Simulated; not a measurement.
# Sc2Ce2Si2, a composed functional: a self-consistent calculation at fixed positions

Program: an electronic-structure code (development build), plane waves with its own PAW datasets. The cell matches entry 9008356 of the Crystallography Open Database, at 1.002 times its volume per atom.

## Input

Lengths are in Å, energies in eV and positions fractional. Keys for the starting density, mixing and convergence are left out.

```yaml
crystal:
  lattice:
    - [0.0, 4.297362, 0.0]
    - [4.297362, 0.0, 0.0]
    - [2.148681, 2.148681, -7.894339]
  atoms:
    - { symbol: Sc, position: [0.5, 0.0, 0.0] }
    - { symbol: Sc, position: [0.0, 0.5, 0.0] }
    - { symbol: Ce, position: [0.326, 0.326, 0.348] }
    - { symbol: Ce, position: [0.674, 0.674, 0.652] }
    - { symbol: Si, position: [0.124, 0.124, 0.752] }
    - { symbol: Si, position: [0.876, 0.876, 0.248] }
kpoints:
  mp_grid: { grid: [4, 4, 3], shift: [0.0, 0.0, 0.0] }
magnetization:
  spin_polarized: false
scf:
  occupations: { method: fermi_dirac }
  lower_state_search: "off"
hamiltonian:
  pseudopotentials: { kind: paw }
  xc: { exchange: { rpw86: 0.79, rpbe: 0.21 }, correlation: pbe }
basis:
  ecutwfc: 420
```

## Result

- Free energy: -18846.4278 eV per cell, -3141.0713 eV per atom (its zero depends on the PAW datasets)
- Energy extrapolated to zero smearing: -18846.1362 eV per cell
- Valence electrons: 54
- k-points at the start of the run: 17
- Spin: not polarised

Electrons near each atom are the smooth valence density's integral over a sphere (radii in Å: Sc 1.40, Ce 1.40, Si 1.40). The spheres may overlap, only waves up to 11 Å⁻¹ are summed, and the values aren't ionic charges.

| Atom | Electrons |
|---|---|
| Sc 1 | 9.59 |
| Sc 2 | 9.59 |
| Ce 3 | 9.30 |
| Ce 4 | 9.30 |
| Si 5 | 3.33 |
| Si 6 | 3.33 |

Long-wave Fourier components of the smooth valence density, as its integral over the cell times exp(-iG·r), in electrons:

| h k l | d, Å | Re | Im |
|---|---|---|---|
| 0 0 1 | 7.894 | 8.20 | 0.00 |
| 0 1 0 | 4.146 | -3.38 | 0.00 |
| 0 1 1 | 4.146 | -3.38 | 0.00 |
| 1 0 0 | 4.146 | -3.38 | 0.00 |
| 1 0 1 | 4.146 | -3.38 | 0.00 |
| 0 0 2 | 3.947 | 6.90 | 0.00 |
| 0 1 2 | 3.329 | 8.47 | 0.00 |
| 0 1 -1 | 3.329 | 8.47 | 0.00 |
| 1 0 2 | 3.329 | 8.47 | 0.00 |
| 1 0 -1 | 3.329 | 8.47 | 0.00 |
| 1 1 1 | 3.039 | -1.14 | 0.00 |
| 1 -1 0 | 3.039 | -1.14 | 0.00 |
| 1 1 0 | 2.836 | -16.6 | 0.00 |
| 1 1 2 | 2.836 | -16.6 | 0.00 |

This state isn't known to be the ground state.
